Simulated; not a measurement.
# K2Sb4, a composed functional: a self-consistent calculation at fixed positions

Program: an electronic-structure code (development build), plane waves with its own PAW datasets. The cell is a known structure type with other elements put in, at an estimated volume. It was generated, and needn't be a real material.

## Input

Lengths are in Å, energies in eV and positions fractional. Keys for the starting density, mixing and convergence are left out.

```yaml
crystal:
  lattice:
    - [7.529056, 0.0, 0.0]
    - [0.0, 7.021206, 0.0]
    - [0.0, 0.0, 3.540369]
  atoms:
    - { symbol: K, position: [0.0, 0.0, 0.0] }
    - { symbol: K, position: [0.5, 0.5, 0.5] }
    - { symbol: Sb, position: [0.625, 0.17, 0.0] }
    - { symbol: Sb, position: [0.375, 0.83, 0.0] }
    - { symbol: Sb, position: [0.125, 0.33, 0.5] }
    - { symbol: Sb, position: [0.875, 0.67, 0.5] }
kpoints:
  mp_grid: { grid: [3, 3, 5], shift: [0.0, 0.5, 0.5] }
magnetization:
  spin_polarized: false
scf:
  occupations: { method: fermi_dirac }
  lower_state_search: "off"
hamiltonian:
  pseudopotentials: { kind: paw }
  xc: { exchange: slater, correlation: pbe }
basis:
  ecutwfc: 420
```

## Result

- Free energy: -28060.0918 eV per cell, -4676.6820 eV per atom (its zero depends on the PAW datasets)
- Energy extrapolated to zero smearing: -28060.0066 eV per cell
- Valence electrons: 78
- k-points at the start of the run: 12
- Spin: not polarised

Electrons near each atom are the smooth valence density's integral over a sphere (radii in Å: K 1.40, Sb 1.40). The spheres may overlap, only waves up to 11 Å⁻¹ are summed, and the values aren't ionic charges.

| Atom | Electrons |
|---|---|
| K 1 | 8.03 |
| K 2 | 8.03 |
| Sb 3 | 12.94 |
| Sb 4 | 12.94 |
| Sb 5 | 12.94 |
| Sb 6 | 12.94 |

Long-wave Fourier components of the smooth valence density, as its integral over the cell times exp(-iG·r), in electrons:

| h k l | d, Å | Re | Im |
|---|---|---|---|
| 1 1 0 | 5.135 | -2.50 | 0.00 |
| 1 -1 0 | 5.135 | -2.50 | 0.00 |
| 2 0 0 | 3.764 | 11.9 | 0.00 |
| 0 2 0 | 3.511 | -9.98 | 0.00 |
| 2 1 0 | 3.318 | -33.4 | 0.00 |
| 2 -1 0 | 3.318 | 33.4 | 0.00 |
| 1 0 1 | 3.204 | -15.6 | 0.00 |
| 1 0 -1 | 3.204 | -15.6 | 0.00 |
| 1 2 0 | 3.182 | 22.0 | 0.00 |
| 1 -2 0 | 3.182 | -22.0 | 0.00 |
| 0 1 1 | 3.161 | 28.1 | 0.00 |
| 0 1 -1 | 3.161 | 28.1 | 0.00 |
| 1 1 1 | 2.915 | 21.2 | 0.00 |
| 1 1 -1 | 2.915 | 21.2 | 0.00 |

This state isn't known to be the ground state.
